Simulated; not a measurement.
# S2Au4, a composed functional: a self-consistent calculation at fixed positions

Program: an electronic-structure code (development build), plane waves with its own PAW datasets. The cell is a known structure type with other elements put in, at an estimated volume. It was generated, and needn't be a real material.

## Input

Lengths are in Å, energies in eV and positions fractional. Keys for the starting density, mixing and convergence are left out.

```yaml
crystal:
  lattice:
    - [0.0, 3.789061, 3.789061]
    - [3.789061, 0.0, 3.789061]
    - [3.789061, 3.789061, 0.0]
  atoms:
    - { symbol: S, position: [0.0, 0.0, 0.0] }
    - { symbol: S, position: [0.25, 0.25, 0.25] }
    - { symbol: Au, position: [0.625, 0.625, 0.625] }
    - { symbol: Au, position: [0.125, 0.625, 0.625] }
    - { symbol: Au, position: [0.625, 0.625, 0.125] }
    - { symbol: Au, position: [0.625, 0.125, 0.625] }
kpoints:
  mp_grid: { grid: [3, 3, 3], shift: [0, 0, 0] }
magnetization:
  spin_polarized: false
scf:
  occupations: { method: fermi_dirac }
hamiltonian:
  pseudopotentials: { kind: paw }
  xc: { preset: r2scan0, exx: 0.207 }
basis:
  ecutwfc: 500
```

## Result

The hybrid ran on the mesh above. Its free energy and density were then corrected to a 4×4×4 mesh, by adding the change that an r2SCAN run showed between the two meshes.

- Free energy: -54450.1384 eV per cell, -9075.0231 eV per atom (its zero depends on the PAW datasets)
- Valence electrons: 88
- k-points at the start of the run: 4
- Spin: not polarised

Electrons near each atom are the smooth valence density's integral over a sphere (radii in Å: S 1.32, Au 1.40). The spheres may overlap, only waves up to 11 Å⁻¹ are summed, and the values aren't ionic charges.

| Atom | Electrons |
|---|---|
| S 1 | 4.89 |
| S 2 | 4.89 |
| Au 3 | 17.99 |
| Au 4 | 17.99 |
| Au 5 | 17.99 |
| Au 6 | 17.99 |

Long-wave Fourier components of the smooth valence density, as its integral over the cell times exp(-iG·r), in electrons:

| h k l | d, Å | Re | Im |
|---|---|---|---|
| 0 1 0 | 4.375 | -17.1 | 17.1 |
| 1 0 0 | 4.375 | -17.1 | 17.1 |
| 1 1 1 | 4.375 | -17.1 | -17.1 |
| 0 0 1 | 4.375 | -17.1 | 17.1 |
| 0 1 -1 | 2.679 | 4.00 | 0.00 |
| 1 0 -1 | 2.679 | 4.00 | 0.00 |
| 1 1 2 | 2.679 | 4.00 | 0.00 |
| 1 2 1 | 2.679 | 4.00 | 0.00 |
| 1 -1 0 | 2.679 | 4.00 | 0.00 |
| 2 1 1 | 2.679 | 4.00 | 0.00 |
| 0 2 1 | 2.285 | 13.6 | 13.6 |
| 1 2 2 | 2.285 | 13.6 | -13.6 |
| 1 -1 1 | 2.285 | 13.6 | -13.6 |
| 1 -1 -1 | 2.285 | 13.6 | 13.6 |

This state isn't known to be the ground state.
